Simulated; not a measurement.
# Si2Au2Sr, PBE0 with spin-orbit coupling: a self-consistent calculation at fixed positions

Program: an electronic-structure code (development build), plane waves with its own PAW datasets. The cell is a crystal's, with a point defect. It was generated, and needn't be a real material.

## Input

Lengths are in Å, energies in eV and positions fractional. Keys for the starting density, mixing and convergence are left out.

```yaml
crystal:
  lattice:
    - [-0.025647, 4.178025, 0.02081]
    - [4.496963, -0.025647, -0.010335]
    - [2.247648, 2.052046, -5.058731]
  atoms:
    - { symbol: Si, position: [0.809414, 0.233661, 0.509059] }
    - { symbol: Au, position: [0.25333, 0.729387, 0.502297] }
    - { symbol: Sr, position: [0.991687, 0.962011, 0.008752] }
    - { symbol: Si, position: [0.399813, 0.377317, 0.26352] }
    - { symbol: Au, position: [0.6419, 0.638413, 0.72524] }
kpoints:
  mp_grid: { grid: [3, 3, 2], shift: [0, 0, 0] }
magnetization:
  noncollinear: true
  spin_orbit: true
scf:
  occupations: { method: fermi_dirac }
hamiltonian:
  pseudopotentials: { kind: paw_fr }
  xc: pbe0
basis:
  ecutwfc: 420
```

## Result

The hybrid ran on the mesh above. Its free energy and density were then corrected to a 5×5×4 mesh, by adding the change that a PBE run showed between the two meshes.

- Free energy: -31144.1019 eV per cell, -6228.8204 eV per atom (its zero depends on the PAW datasets)
- Valence electrons: 56
- k-points at the start of the run: 10
- Spin: spinor wavefunctions, with every site's spin moment under 0.01 μB

Electrons near each atom are the smooth valence density's integral over a sphere (radii in Å: Si 1.40, Au 1.40, Sr 1.40). The spheres may overlap, only waves up to 11 Å⁻¹ are summed, and the values aren't ionic charges.

| Atom | Electrons |
|---|---|
| Si 1 | 3.52 |
| Au 2 | 18.37 |
| Sr 3 | 8.09 |
| Si 4 | 3.49 |
| Au 5 | 18.37 |

Long-wave Fourier components of the smooth valence density, as its integral over the cell times exp(-iG·r), in electrons:

| h k l | d, Å | Re | Im |
|---|---|---|---|
| 0 0 1 | 5.064 | -13.8 | 13.1 |
| 0 1 1 | 4.117 | -3.06 | -20.7 |
| 0 1 0 | 4.103 | -6.42 | 23.6 |
| 1 0 0 | 3.875 | -3.98 | -2.18 |
| 1 0 1 | 3.849 | -4.68 | 3.51 |
| 1 -1 0 | 3.079 | 4.83 | 1.08 |
| 1 1 1 | 3.043 | 4.52 | -0.34 |
| 0 1 2 | 2.706 | 12.5 | 5.10 |
| 0 1 -1 | 2.694 | 14.8 | -3.60 |
| 1 -1 -1 | 2.643 | 12.9 | -11.7 |
| 1 0 -1 | 2.638 | 13.1 | 14.8 |
| 1 -1 1 | 2.619 | 12.8 | 6.57 |
| 1 0 2 | 2.613 | 12.7 | -15.1 |
| 1 1 0 | 2.613 | 12.6 | -7.39 |

This state isn't known to be the ground state.
